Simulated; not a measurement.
# Rh3BTb, r2SCAN: a self-consistent calculation at fixed positions

Program: an electronic-structure code (development build), plane waves with its own PAW datasets. The cell matches entry 1511315 of the Crystallography Open Database, at 1.011 times its volume per atom.

## Input

Lengths are in Å, energies in eV and positions fractional. Keys for the starting density, mixing and convergence are left out.

```yaml
crystal:
  lattice:
    - [4.19060412, 0.0, 0.0]
    - [0.0, 4.19060412, 0.0]
    - [0.0, 0.0, 4.19060412]
  atoms:
    - { symbol: Rh, position: [0.0, 0.5, 0.5] }
    - { symbol: Rh, position: [0.5, 0.0, 0.5] }
    - { symbol: Rh, position: [0.5, 0.5, 0.0] }
    - { symbol: B, position: [0.5, 0.5, 0.5] }
    - { symbol: Tb, position: [0.0, 0.0, 0.0] }
kpoints:
  mp_grid: { grid: [4, 4, 4], shift: [0.0, 0.0, 0.0] }
magnetization:
  spin_polarized: false
scf:
  occupations: { method: fermi_dirac, width: 0.0185 }
  lower_state_search: standard
hamiltonian:
  pseudopotentials: { kind: paw }
  xc: r2scan
basis:
  ecutwfc: 500
```

## Result

- Free energy: -29357.5273 eV per cell, -5871.5055 eV per atom (its zero depends on the PAW datasets)
- Energy extrapolated to zero smearing: -29357.5254 eV per cell
- Valence electrons: 73
- k-points at the start of the run: 36 (the crystal's symmetry wasn't imposed)
- Spin: not polarised

Electrons near each atom are the smooth valence density's integral over a sphere (radii in Å: Rh 1.40, B 1.15, Tb 1.40). The spheres may overlap, only waves up to 11 Å⁻¹ are summed, and the values aren't ionic charges.

| Atom | Electrons |
|---|---|
| Rh 1 | 16.49 |
| Rh 2 | 16.49 |
| Rh 3 | 16.49 |
| B 4 | 3.41 |
| Tb 5 | 16.88 |

Long-wave Fourier components of the smooth valence density, as its integral over the cell times exp(-iG·r), in electrons:

| h k l | d, Å | Re | Im |
|---|---|---|---|
| 0 0 1 | 4.191 | -1.00 | 0.00 |
| 0 1 0 | 4.191 | -1.00 | 0.00 |
| 1 0 0 | 4.191 | -1.00 | 0.00 |
| 0 1 1 | 2.963 | 2.11 | 0.00 |
| 0 1 -1 | 2.963 | 2.11 | 0.00 |
| 1 0 1 | 2.963 | 2.11 | 0.00 |
| 1 0 -1 | 2.963 | 2.11 | 0.00 |
| 1 1 0 | 2.963 | 2.11 | 0.00 |
| 1 -1 0 | 2.963 | 2.11 | 0.00 |
| 1 1 1 | 2.419 | 34.5 | 0.00 |
| 1 1 -1 | 2.419 | 34.5 | 0.00 |
| 1 -1 1 | 2.419 | 34.5 | 0.00 |
| 1 -1 -1 | 2.419 | 34.5 | 0.00 |
| 0 0 2 | 2.095 | 30.1 | 0.00 |

This state isn't known to be the ground state.
